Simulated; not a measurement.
# U4Pd12, r2SCAN: a self-consistent calculation at fixed positions

Program: an electronic-structure code (development build), plane waves with its own PAW datasets. The cell matches entry 2310208 of the Crystallography Open Database, at 1.026 times its volume per atom.

## Input

Lengths are in Å, energies in eV and positions fractional. Keys for the starting density, mixing and convergence are left out.

```yaml
crystal:
  lattice:
    - [5.81771308, 0.0, 0.0]
    - [-2.90885654, 5.03828676, 0.0]
    - [0.0, 0.0, 9.72139956]
  atoms:
    - { symbol: U, position: [0.3333, 0.6667, 0.25] }
    - { symbol: U, position: [0.6666, 0.3333, 0.75] }
    - { symbol: U, position: [0.0, 0.0, 0.0] }
    - { symbol: U, position: [0.0, 0.0, 0.5] }
    - { symbol: Pd, position: [0.5, 0.0, 0.0] }
    - { symbol: Pd, position: [0.5, 0.5, 0.5] }
    - { symbol: Pd, position: [0.0, 0.5, 0.0] }
    - { symbol: Pd, position: [0.5, 0.0, 0.5] }
    - { symbol: Pd, position: [0.5, 0.5, 0.0] }
    - { symbol: Pd, position: [0.0, 0.5, 0.5] }
    - { symbol: Pd, position: [0.833, 0.666, 0.25] }
    - { symbol: Pd, position: [0.167, 0.833, 0.75] }
    - { symbol: Pd, position: [0.334, 0.167, 0.25] }
    - { symbol: Pd, position: [0.167, 0.334, 0.75] }
    - { symbol: Pd, position: [0.833, 0.167, 0.25] }
    - { symbol: Pd, position: [0.666, 0.833, 0.75] }
kpoints:
  mp_grid: { grid: [4, 4, 2], shift: [0.0, 0.0, 0.0] }
magnetization:
  spin_polarized: false
scf:
  occupations: { method: fermi_dirac, width: 0.0517 }
  lower_state_search: standard
hamiltonian:
  pseudopotentials: { kind: paw }
  xc: r2scan
basis:
  ecutwfc: 500
```

## Result

- Free energy: -140232.0094 eV per cell, -8764.5006 eV per atom (its zero depends on the PAW datasets)
- Energy extrapolated to zero smearing: -140231.8231 eV per cell
- Valence electrons: 272
- k-points at the start of the run: 14
- Spin: not polarised

Electrons near each atom are the smooth valence density's integral over a sphere (radii in Å: U 1.40, Pd 1.40). The spheres may overlap, only waves up to 11 Å⁻¹ are summed, and the values aren't ionic charges.

| Atom | Electrons |
|---|---|
| U 1 | 10.94 |
| U 2 | 10.94 |
| U 3 | 10.92 |
| U 4 | 10.92 |
| Pd 5 | 17.40 |
| Pd 6 | 17.40 |
| Pd 7 | 17.40 |
| Pd 8 | 17.40 |
| Pd 9 | 17.40 |
| Pd 10 | 17.40 |
| Pd 11 | 17.40 |
| Pd 12 | 17.40 |
| Pd 13 | 17.40 |
| Pd 14 | 17.40 |
| Pd 15 | 17.40 |
| Pd 16 | 17.40 |

Long-wave Fourier components of the smooth valence density, as the integral over the cell of the density times exp(-iG·r), in electrons:

| h k l | d, Å | Re | Im |
|---|---|---|---|
| 1 0 0 | 5.038 | -5.75 | 0.00 |
| 1 -1 0 | 5.038 | -5.75 | 0.00 |
| 0 1 0 | 5.038 | -5.74 | 0.00 |
| 0 0 2 | 4.861 | -0.04 | 0.00 |
| 1 0 1 | 4.473 | 10.2 | 0.00 |
| 1 0 -1 | 4.473 | -10.2 | 0.00 |
| 1 -1 1 | 4.473 | -10.2 | 0.00 |
| 1 -1 -1 | 4.473 | 10.2 | 0.00 |
| 0 1 1 | 4.473 | -10.2 | 0.00 |
| 0 1 -1 | 4.473 | 10.2 | 0.00 |
| 1 0 2 | 3.498 | -18.5 | 0.00 |
| 1 0 -2 | 3.498 | -18.5 | 0.00 |
| 1 -1 2 | 3.498 | -18.5 | 0.00 |
| 1 -1 -2 | 3.498 | -18.5 | 0.00 |

This state isn't known to be the ground state.
